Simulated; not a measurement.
# NiO5H2CdTi, a composed functional: a self-consistent calculation at fixed positions

Program: an electronic-structure code (development build), plane waves with its own PAW datasets. The cell is a stack of two films. It was generated, and needn't be a real material.

## Input

Lengths are in Å, energies in eV and positions fractional. Keys for the starting density, mixing and convergence are left out.

```yaml
crystal:
  lattice:
    - [3.431881, 0.00013, -0.000545]
    - [0.000187, 4.945515, 0.00022]
    - [-0.000965, 0.00027, 6.072627]
  atoms:
    - { symbol: Ni, position: [0.943373, 0.229881, 0.218609], spin: 2.0 }
    - { symbol: O, position: [0.403506, 0.420309, 0.308898], spin: 0.0 }
    - { symbol: O, position: [0.413978, 0.95325, 0.059968], spin: 0.0 }
    - { symbol: H, position: [0.489836, 0.678939, 0.304813], spin: 0.0 }
    - { symbol: H, position: [0.439328, 0.746038, 0.04089], spin: 0.0 }
    - { symbol: Cd, position: [0.554881, 0.494267, 0.831457], spin: 0.0 }
    - { symbol: Ti, position: [0.063721, 0.993428, 0.842388], spin: 1.0 }
    - { symbol: O, position: [0.000462, 0.480685, 0.859019], spin: 0.0 }
    - { symbol: O, position: [0.581377, 0.753118, 0.581487], spin: 0.0 }
    - { symbol: O, position: [0.511776, 0.236818, 0.577916], spin: 0.0 }
kpoints:
  mp_grid: { grid: [5, 4, 3], shift: [0.0, 0.0, 0.0] }
magnetization:
  spin_polarized: true
scf:
  occupations: { method: tetrahedron }
hamiltonian:
  pseudopotentials: { kind: paw }
  xc: { exchange: r2scan, correlation: pbe }
basis:
  ecutwfc: 500
```

## Result

- Free energy: -19475.9823 eV per cell, -1947.5982 eV per atom (its zero depends on the PAW datasets)
- Valence electrons: 82
- k-points at the start of the run: 31
- Spin: collinear
- Total spin moment of the cell: about 2.0 μB

Electrons near each atom are the smooth valence density's integral over a sphere (radii in Å: Ni 1.38, O 0.95, H 0.66, Cd 1.40, Ti 1.40). The spheres may overlap, only waves up to 11 Å⁻¹ are summed, and the values aren't ionic charges. The spin moments are the program's own, from other spheres that don't overlap.

| Atom | Electrons | Spin moment, μB |
|---|---|---|
| Ni 1 | 17.23 | 1.32 |
| O 2 | 5.61 | 0.23 |
| O 3 | 5.90 | 0.02 |
| H 4 | 0.53 | 0.00 |
| H 5 | 0.96 | 0.00 |
| Cd 6 | 21.03 | 0.05 |
| Ti 7 | 11.04 | -0.68 |
| O 8 | 6.29 | 0.04 |
| O 9 | 5.52 | 0.51 |
| O 10 | 5.50 | 0.70 |

Long-wave Fourier components of the smooth valence density, as its integral over the cell times exp(-iG·r), in electrons:

| h k l | d, Å | Re | Im |
|---|---|---|---|
| 0 0 1 | 6.073 | 14.8 | 9.39 |
| 0 1 0 | 4.946 | -10.2 | -16.2 |
| 0 1 1 | 3.835 | -15.0 | -9.95 |
| 0 1 -1 | 3.835 | 14.8 | 8.31 |
| 1 0 0 | 3.432 | -6.29 | 3.95 |
| 0 0 2 | 3.036 | -18.2 | 9.80 |
| 1 0 -1 | 2.988 | 8.94 | 10.9 |
| 1 0 1 | 2.987 | 6.00 | -15.0 |
| 1 1 0 | 2.820 | 17.6 | -18.2 |
| 1 -1 0 | 2.819 | 12.2 | 5.56 |
| 0 1 2 | 2.588 | 6.72 | -0.45 |
| 0 1 -2 | 2.587 | 10.9 | 28.2 |
| 1 1 -1 | 2.558 | 10.2 | -14.5 |
| 1 -1 -1 | 2.558 | -18.9 | -13.7 |

This state isn't known to be the ground state.
